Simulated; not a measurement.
# S8Sc4Mn2, PBE: a self-consistent calculation at fixed positions

Program: an electronic-structure code (development build), plane waves with its own PAW datasets. The cell is strained, with displaced atoms. It was generated, and needn't be a real material.

## Input

Lengths are in Å, energies in eV and positions fractional. Keys for the starting density, mixing and convergence are left out.

```yaml
crystal:
  lattice:
    - [-0.107736, 5.147053, 5.074494]
    - [5.257875, -0.110618, 5.077376]
    - [5.237001, 5.129062, -0.089745]
  atoms:
    - { symbol: S, position: [0.285259, 0.214276, 0.255222] }
    - { symbol: S, position: [0.27161, 0.744799, 0.730258] }
    - { symbol: S, position: [0.277299, 0.250529, 0.697529] }
    - { symbol: S, position: [0.790425, 0.222321, 0.729171] }
    - { symbol: S, position: [0.737218, 0.26514, 0.270511] }
    - { symbol: S, position: [0.752687, 0.741689, 0.725423] }
    - { symbol: S, position: [0.274213, 0.696772, 0.243073] }
    - { symbol: S, position: [0.721285, 0.754304, 0.290793] }
    - { symbol: Sc, position: [0.484846, 0.490435, 0.532571] }
    - { symbol: Sc, position: [0.985485, 0.459632, 0.540175] }
    - { symbol: Sc, position: [0.496274, 0.470666, 0.007131] }
    - { symbol: Sc, position: [0.519325, 0.975494, 0.509073] }
    - { symbol: Mn, position: [0.117288, 0.113425, 0.13439], spin: 4.5 }
    - { symbol: Mn, position: [0.87275, 0.855594, 0.886394], spin: 4.5 }
kpoints:
  mp_grid: { grid: [3, 3, 3], shift: [0.0, 0.5, 0.0] }
magnetization:
  spin_polarized: true
scf:
  occupations: { method: fermi_dirac }
hamiltonian:
  pseudopotentials: { kind: paw }
  xc: pbe
basis:
  ecutwfc: 420
```

## Result

- Free energy: -23576.9104 eV per cell, -1684.0650 eV per atom (its zero depends on the PAW datasets)
- Energy extrapolated to zero smearing: -23576.9094 eV per cell
- Valence electrons: 122
- k-points at the start of the run: 14
- Spin: collinear
- Total spin moment of the cell: about 0.0 μB

Electrons near each atom are the smooth valence density's integral over a sphere (radii in Å: S 1.32, Sc 1.40, Mn 1.40). The spheres may overlap, only waves up to 11 Å⁻¹ are summed, and the values aren't ionic charges. The spin moments are the program's own, from other spheres that don't overlap.

| Atom | Electrons | Spin moment, μB |
|---|---|---|
| S 1 | 5.51 | 0.03 |
| S 2 | 5.52 | -0.03 |
| S 3 | 5.58 | 0.02 |
| S 4 | 5.60 | -0.03 |
| S 5 | 5.46 | 0.03 |
| S 6 | 5.54 | -0.03 |
| S 7 | 5.41 | 0.02 |
| S 8 | 5.50 | -0.02 |
| Sc 9 | 9.80 | -0.01 |
| Sc 10 | 9.83 | -0.03 |
| Sc 11 | 9.63 | 0.02 |
| Sc 12 | 9.96 | -0.01 |
| Mn 13 | 14.07 | 3.98 |
| Mn 14 | 14.24 | -3.85 |

Long-wave Fourier components of the smooth valence density, as its integral over the cell times exp(-iG·r), in electrons:

| h k l | d, Å | Re | Im |
|---|---|---|---|
| 0 1 0 | 6.059 | -0.17 | -1.37 |
| 1 0 0 | 6.053 | -2.52 | 1.49 |
| 0 0 1 | 6.029 | -4.52 | 2.71 |
| 1 1 1 | 5.890 | 1.76 | 1.60 |
| 0 1 1 | 5.300 | -1.06 | -1.56 |
| 1 0 1 | 5.192 | 0.74 | 0.79 |
| 1 1 0 | 5.120 | 0.00 | -0.28 |
| 1 -1 0 | 3.755 | 23.5 | 2.40 |
| 1 0 -1 | 3.714 | 23.4 | -2.09 |
| 0 1 -1 | 3.679 | 22.0 | 5.46 |
| 1 1 2 | 3.663 | -23.5 | 1.08 |
| 1 2 1 | 3.651 | -22.2 | -2.75 |
| 2 1 1 | 3.612 | -22.5 | -1.40 |
| 1 -1 -1 | 3.211 | 27.5 | -3.36 |

This state isn't known to be the ground state.
